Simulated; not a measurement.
# B2I4O6F2, r2SCAN: a self-consistent calculation at fixed positions

Program: an electronic-structure code (development build), plane waves with its own PAW datasets. The cell is a known structure type with other elements put in, at an estimated volume, with no exact symmetry. It was generated, and needn't be a real material.

## Input

Lengths are in Å, energies in eV and positions fractional. Keys for the starting density, mixing and convergence are left out.

```yaml
crystal:
  lattice:
    - [5.72432768, 0.00089036, 0.00653395]
    - [-2.86139267, 5.01978121, -0.07444733]
    - [-2.84967082, 1.51906235, 10.7747946]
  atoms:
    - { symbol: B, position: [0.725235, 0.251949, 0.258379] }
    - { symbol: B, position: [0.246806, 0.758822, 0.7532] }
    - { symbol: I, position: [0.45442, 0.567309, 0.303861] }
    - { symbol: I, position: [0.065848, 0.925976, 0.190563] }
    - { symbol: I, position: [0.559368, 0.427352, 0.702363] }
    - { symbol: I, position: [0.928532, 0.077451, 0.820541] }
    - { symbol: O, position: [0.029207, 0.232936, 0.233645] }
    - { symbol: O, position: [0.735064, 0.540062, 0.26496] }
    - { symbol: O, position: [0.459116, 0.973667, 0.240808] }
    - { symbol: O, position: [0.935406, 0.743475, 0.737138] }
    - { symbol: O, position: [0.252985, 0.47762, 0.750053] }
    - { symbol: O, position: [0.55323, 0.092897, 0.74256] }
    - { symbol: F, position: [0.487755, 0.487324, 0.496872] }
    - { symbol: F, position: [0.985785, 0.989857, 0.995997] }
kpoints:
  mp_grid: { grid: [4, 4, 2], shift: [0.0, 0.5, 0.5] }
magnetization:
  spin_polarized: false
scf:
  occupations: { method: fermi_dirac }
  lower_state_search: "off"
hamiltonian:
  pseudopotentials: { kind: paw }
  xc: r2scan
basis:
  ecutwfc: 500
```

## Result

- Free energy: -35425.4638 eV per cell, -2530.3903 eV per atom (its zero depends on the PAW datasets)
- Energy extrapolated to zero smearing: -35425.3310 eV per cell
- Valence electrons: 124
- k-points at the start of the run: 16
- Spin: not polarised

Electrons near each atom are the smooth valence density's integral over a sphere (radii in Å: B 1.15, I 1.40, O 0.95, F 0.96). The spheres may overlap, only waves up to 11 Å⁻¹ are summed, and the values aren't ionic charges.

| Atom | Electrons |
|---|---|
| B 1 | 2.74 |
| B 2 | 2.53 |
| I 3 | 15.39 |
| I 4 | 15.26 |
| I 5 | 15.42 |
| I 6 | 15.34 |
| O 7 | 5.57 |
| O 8 | 5.80 |
| O 9 | 5.71 |
| O 10 | 5.65 |
| O 11 | 5.67 |
| O 12 | 5.76 |
| F 13 | 6.72 |
| F 14 | 6.81 |

Long-wave Fourier components of the smooth valence density, as its integral over the cell times exp(-iG·r), in electrons:

| h k l | d, Å | Re | Im |
|---|---|---|---|
| 0 0 1 | 10.799 | 2.26 | -0.17 |
| 0 0 2 | 5.399 | -65.4 | 1.15 |
| 0 1 0 | 4.981 | -0.66 | -2.26 |
| 1 0 0 | 4.907 | -1.75 | 3.02 |
| 1 -1 -1 | 4.902 | 1.49 | 4.67 |
| 1 -1 0 | 4.774 | 40.1 | -2.27 |
| 1 0 -1 | 4.771 | 40.4 | -0.15 |
| 0 1 1 | 4.756 | 43.4 | -2.36 |
| 0 1 -1 | 4.321 | 16.3 | 1.26 |
| 1 0 1 | 4.215 | 19.2 | 0.91 |
| 1 -1 -2 | 4.207 | 18.7 | 0.99 |
| 1 -1 1 | 3.975 | -0.94 | 0.51 |
| 1 0 -2 | 3.968 | 7.91 | -1.10 |
| 0 1 2 | 3.914 | 4.46 | -0.36 |

This state isn't known to be the ground state.
